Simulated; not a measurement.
# Ag2ErIn, a composed functional: a self-consistent calculation at fixed positions

Program: an electronic-structure code (development build), plane waves with its own PAW datasets. The cell is strained, with displaced atoms. It was generated, and needn't be a real material.

## Input

Lengths are in Å, energies in eV and positions fractional. Keys for the starting density, mixing and convergence are left out.

```yaml
crystal:
  lattice:
    - [-0.029663, 3.452946, 3.416164]
    - [3.413437, -0.008444, 3.394945]
    - [3.392629, 3.410919, 0.012364]
  atoms:
    - { symbol: Ag, position: [0.263824, 0.214649, 0.274559] }
    - { symbol: Ag, position: [0.740639, 0.754214, 0.768665] }
    - { symbol: Er, position: [0.034158, 0.96233, 0.020682] }
    - { symbol: In, position: [0.528682, 0.482431, 0.476562] }
kpoints:
  mp_grid: { grid: [5, 5, 5], shift: [0.5, 0.0, 0.0] }
magnetization:
  spin_polarized: false
scf:
  occupations: { method: fermi_dirac, width: 0.071 }
  lower_state_search: "off"
hamiltonian:
  pseudopotentials: { kind: paw }
  xc: { exchange: { slater: 0.23, rpw86: 0.77 }, correlation: pbe }
basis:
  ecutwfc: 420
```

## Result

- Free energy: -32825.4320 eV per cell, -8206.3580 eV per atom (its zero depends on the PAW datasets)
- Energy extrapolated to zero smearing: -32825.2353 eV per cell
- Valence electrons: 73
- k-points at the start of the run: 63
- Spin: not polarised

Electrons near each atom are the smooth valence density's integral over a sphere (radii in Å: Ag 1.40, Er 1.40, In 1.40). The spheres may overlap, only waves up to 11 Å⁻¹ are summed, and the values aren't ionic charges.

| Atom | Electrons |
|---|---|
| Ag 1 | 18.17 |
| Ag 2 | 18.19 |
| Er 3 | 20.10 |
| In 4 | 11.56 |

Long-wave Fourier components of the smooth valence density, as its integral over the cell times exp(-iG·r), in electrons:

| h k l | d, Å | Re | Im |
|---|---|---|---|
| 1 0 0 | 3.982 | 5.22 | -1.92 |
| 0 1 0 | 3.949 | 10.9 | 3.30 |
| 1 1 1 | 3.937 | 6.56 | -2.48 |
| 0 0 1 | 3.918 | 7.00 | -3.46 |
| 1 0 1 | 3.436 | -3.91 | -1.51 |
| 0 1 1 | 3.418 | -3.59 | 4.87 |
| 1 1 0 | 3.399 | -3.28 | -2.54 |
| 1 -1 0 | 2.441 | 37.6 | -9.48 |
| 2 1 1 | 2.428 | 38.7 | -5.93 |
| 1 0 -1 | 2.413 | 38.6 | -0.44 |
| 1 2 1 | 2.407 | 38.6 | 3.64 |
| 1 1 2 | 2.405 | 38.2 | -5.45 |
| 0 1 -1 | 2.405 | 37.5 | 8.95 |
| 2 0 1 | 2.083 | 7.07 | -5.11 |

This state isn't known to be the ground state.
